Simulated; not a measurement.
# SiFe3B2, a composed functional: a self-consistent calculation at fixed positions

Program: an electronic-structure code (development build), plane waves with its own PAW datasets. The cell is a known structure type with other elements put in, then strained and with its atoms displaced. It was generated, and needn't be a real material.

## Input

Lengths are in Å, energies in eV and positions fractional. Keys for the starting density, mixing and convergence are left out.

```yaml
crystal:
  lattice:
    - [2.188719, 4.14297, 0.011033]
    - [-2.387282, 4.25761, 0.136237]
    - [-0.07429, 0.05045, 2.788783]
  atoms:
    - { symbol: Si, position: [0.028536, 0.985812, 0.048159] }
    - { symbol: Fe, position: [0.513389, 0.484386, 0.543673] }
    - { symbol: Fe, position: [0.50444, 0.982201, 0.489514] }
    - { symbol: Fe, position: [0.02638, 0.537417, 0.572963] }
    - { symbol: B, position: [0.338347, 0.324558, 0.021374] }
    - { symbol: B, position: [0.67041, 0.703417, 0.961016] }
kpoints:
  mp_grid: { grid: [5, 5, 6], shift: [0.5, 0.0, 0.5] }
magnetization:
  spin_polarized: false
scf:
  occupations: { method: fermi_dirac }
  lower_state_search: "off"
hamiltonian:
  pseudopotentials: { kind: paw }
  xc:
    exchange: { pbe: { weight: 1.0, kappa: 1.189, mu: 0.1781 } }
    correlation: { pbe: { weight: 1.0, beta: 0.0453 } }
basis:
  ecutwfc: 420
```

## Result

- Free energy: -14357.1586 eV per cell, -2392.8598 eV per atom (its zero depends on the PAW datasets)
- Energy extrapolated to zero smearing: -14357.0636 eV per cell
- Valence electrons: 58
- k-points at the start of the run: 75
- Spin: not polarised

Electrons near each atom are the smooth valence density's integral over a sphere (radii in Å: Si 1.40, Fe 1.40, B 1.15). The spheres may overlap, only waves up to 11 Å⁻¹ are summed, and the values aren't ionic charges.

| Atom | Electrons |
|---|---|
| Si 1 | 3.36 |
| Fe 2 | 16.90 |
| Fe 3 | 17.44 |
| Fe 4 | 17.45 |
| B 5 | 3.89 |
| B 6 | 4.02 |

Long-wave Fourier components of the smooth valence density, as its integral over the cell times exp(-iG·r), in electrons:

| h k l | d, Å | Re | Im |
|---|---|---|---|
| 1 1 0 | 4.195 | -12.8 | 4.39 |
| 0 1 0 | 4.093 | -12.4 | 3.59 |
| 1 0 0 | 3.934 | -13.3 | -0.98 |
| 0 0 1 | 2.784 | -28.2 | 7.10 |
| 1 2 0 | 2.437 | -9.47 | -9.49 |
| 0 1 1 | 2.374 | 6.81 | -9.87 |
| 1 1 1 | 2.357 | 6.05 | -3.55 |
| 2 1 0 | 2.336 | -6.11 | 6.07 |
| 1 0 -1 | 2.305 | 9.51 | -1.74 |
| 1 1 -1 | 2.285 | 8.88 | -1.66 |
| 1 -1 0 | 2.284 | -7.67 | -0.94 |
| 1 0 1 | 2.242 | 9.61 | 2.42 |
| 0 1 -1 | 2.237 | 8.33 | 5.19 |
| 2 2 0 | 2.097 | 23.4 | -4.50 |

This state isn't known to be the ground state.
